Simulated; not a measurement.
# O8H2Hg2, a composed functional: a self-consistent calculation at fixed positions

Program: an electronic-structure code (development build), plane waves with its own PAW datasets. The cell is a known structure type with other elements put in, then strained and with its atoms displaced. It was generated, and needn't be a real material.

## Input

Lengths are in Å, energies in eV and positions fractional. Keys for the starting density, mixing and convergence are left out.

```yaml
crystal:
  lattice:
    - [0.064711, 5.83769, -0.020889]
    - [5.368353, -2.858558, -0.012762]
    - [1.88964, 0.037329, -4.582315]
  atoms:
    - { symbol: O, position: [0.183782, 0.19863, 0.968181] }
    - { symbol: O, position: [0.996716, 0.801256, 0.544227] }
    - { symbol: O, position: [0.802636, 0.801064, 0.03375] }
    - { symbol: O, position: [0.017787, 0.192784, 0.464993] }
    - { symbol: O, position: [0.471121, 0.220737, 0.535679] }
    - { symbol: O, position: [0.25412, 0.773266, 0.97016] }
    - { symbol: O, position: [0.516945, 0.775556, 0.458726] }
    - { symbol: O, position: [0.749195, 0.234449, 0.034408] }
    - { symbol: H, position: [0.185049, 0.993874, 0.754196] }
    - { symbol: H, position: [0.818068, 0.001686, 0.258581] }
    - { symbol: Hg, position: [0.492876, 0.503897, 0.008088] }
    - { symbol: Hg, position: [0.012053, 0.504532, 0.490146] }
kpoints:
  mp_grid: { grid: [4, 4, 4], shift: [0.0, 0.0, 0.0] }
magnetization:
  spin_polarized: false
scf:
  occupations: { method: gaussian, width: 0.0109 }
  lower_state_search: "off"
hamiltonian:
  pseudopotentials: { kind: paw }
  xc: { exchange: rpbe, correlation: lyp }
basis:
  ecutwfc: 420
```

## Result

- Free energy: -32184.2111 eV per cell, -2682.0176 eV per atom (its zero depends on the PAW datasets)
- Energy extrapolated to zero smearing: -32184.2105 eV per cell
- Valence electrons: 90
- k-points at the start of the run: 36
- Spin: not polarised

Electrons near each atom are the smooth valence density's integral over a sphere (radii in Å: O 0.95, H 0.66, Hg 1.40). The spheres may overlap, only waves up to 11 Å⁻¹ are summed, and the values aren't ionic charges.

| Atom | Electrons |
|---|---|
| O 1 | 5.37 |
| O 2 | 5.39 |
| O 3 | 5.40 |
| O 4 | 5.39 |
| O 5 | 5.22 |
| O 6 | 5.25 |
| O 7 | 5.23 |
| O 8 | 5.21 |
| H 9 | 0.38 |
| H 10 | 0.37 |
| Hg 11 | 18.68 |
| Hg 12 | 18.67 |

Long-wave Fourier components of the smooth valence density, as its integral over the cell times exp(-iG·r), in electrons:

| h k l | d, Å | Re | Im |
|---|---|---|---|
| 1 0 0 | 5.076 | 4.35 | -2.70 |
| 1 -1 0 | 4.998 | 4.45 | 1.91 |
| 0 1 0 | 4.983 | -21.1 | 0.95 |
| 0 0 1 | 4.574 | 0.19 | -1.87 |
| 0 1 1 | 4.292 | -0.65 | 1.76 |
| 1 0 1 | 3.802 | -20.6 | 1.63 |
| 1 -1 -1 | 3.741 | 19.4 | 0.51 |
| 1 0 -1 | 3.100 | -26.6 | 0.87 |
| 1 -1 1 | 3.098 | 27.2 | 0.90 |
| 1 1 1 | 2.953 | 24.7 | -1.23 |
| 2 -1 0 | 2.918 | -19.0 | -0.06 |
| 1 1 0 | 2.910 | 1.92 | 0.74 |
| 1 -2 -1 | 2.893 | -24.8 | -0.80 |
| 1 -2 0 | 2.865 | 2.70 | -0.70 |

This state isn't known to be the ground state.
